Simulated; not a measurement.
# SnCo2Hf, a composed functional: a self-consistent calculation at fixed positions

Program: an electronic-structure code (development build), plane waves with its own PAW datasets. The cell is a known structure type with other elements put in, at an estimated volume. It was generated, and needn't be a real material.

## Input

Lengths are in Å, energies in eV and positions fractional. Keys for the starting density, mixing and convergence are left out.

```yaml
crystal:
  lattice:
    - [0.0, 3.13047, 3.13047]
    - [3.13047, 0.0, 3.13047]
    - [3.13047, 3.13047, 0.0]
  atoms:
    - { symbol: Sn, position: [0.0, 0.0, 0.0] }
    - { symbol: Co, position: [0.25, 0.25, 0.25], spin: 3.0 }
    - { symbol: Co, position: [0.75, 0.75, 0.75], spin: 3.0 }
    - { symbol: Hf, position: [0.5, 0.5, 0.5] }
kpoints:
  mp_grid: { grid: [5, 5, 5], shift: [0, 0, 0] }
magnetization:
  spin_polarized: true
scf:
  occupations: { method: fermi_dirac }
hamiltonian:
  pseudopotentials: { kind: paw }
  xc: { preset: r2scan0, exx: 0.266 }
basis:
  ecutwfc: 500
```

## Result

- Free energy: -32026.1508 eV per cell, -8006.5377 eV per atom (its zero depends on the PAW datasets)
- Energy extrapolated to zero smearing: -32026.1456 eV per cell
- Valence electrons: 74
- k-points at the start of the run: 10
- Spin: collinear
- Total spin moment of the cell: about 2.4 μB

Electrons near each atom are the smooth valence density's integral over a sphere (radii in Å: Sn 1.40, Co 1.39, Hf 1.40). The spheres may overlap, only waves up to 11 Å⁻¹ are summed, and the values aren't ionic charges. The spin moments are the program's own, from other spheres that don't overlap.

| Atom | Electrons | Spin moment, μB |
|---|---|---|
| Sn 1 | 12.52 | 0.03 |
| Co 2 | 16.91 | 1.65 |
| Co 3 | 16.91 | 1.65 |
| Hf 4 | 24.07 | -0.33 |

Long-wave Fourier components of the smooth valence density, as its integral over the cell times exp(-iG·r), in electrons:

| h k l | d, Å | Re | Im |
|---|---|---|---|
| 1 1 1 | 3.615 | -9.92 | 0.00 |
| 0 1 0 | 3.615 | -9.92 | 0.00 |
| 1 0 0 | 3.615 | -9.92 | 0.00 |
| 0 0 1 | 3.615 | -9.92 | 0.00 |
| 0 1 1 | 3.131 | 0.45 | 0.00 |
| 1 0 1 | 3.131 | 0.45 | 0.00 |
| 1 1 0 | 3.131 | 0.48 | 0.00 |
| 1 1 2 | 2.214 | 40.3 | 0.00 |
| 1 2 1 | 2.214 | 40.2 | 0.00 |
| 1 -1 0 | 2.214 | 40.3 | 0.00 |
| 2 1 1 | 2.214 | 40.2 | 0.00 |
| 0 1 -1 | 2.214 | 40.2 | 0.00 |
| 1 0 -1 | 2.214 | 40.2 | 0.00 |
| 0 1 2 | 1.888 | -6.48 | 0.00 |

This state isn't known to be the ground state.
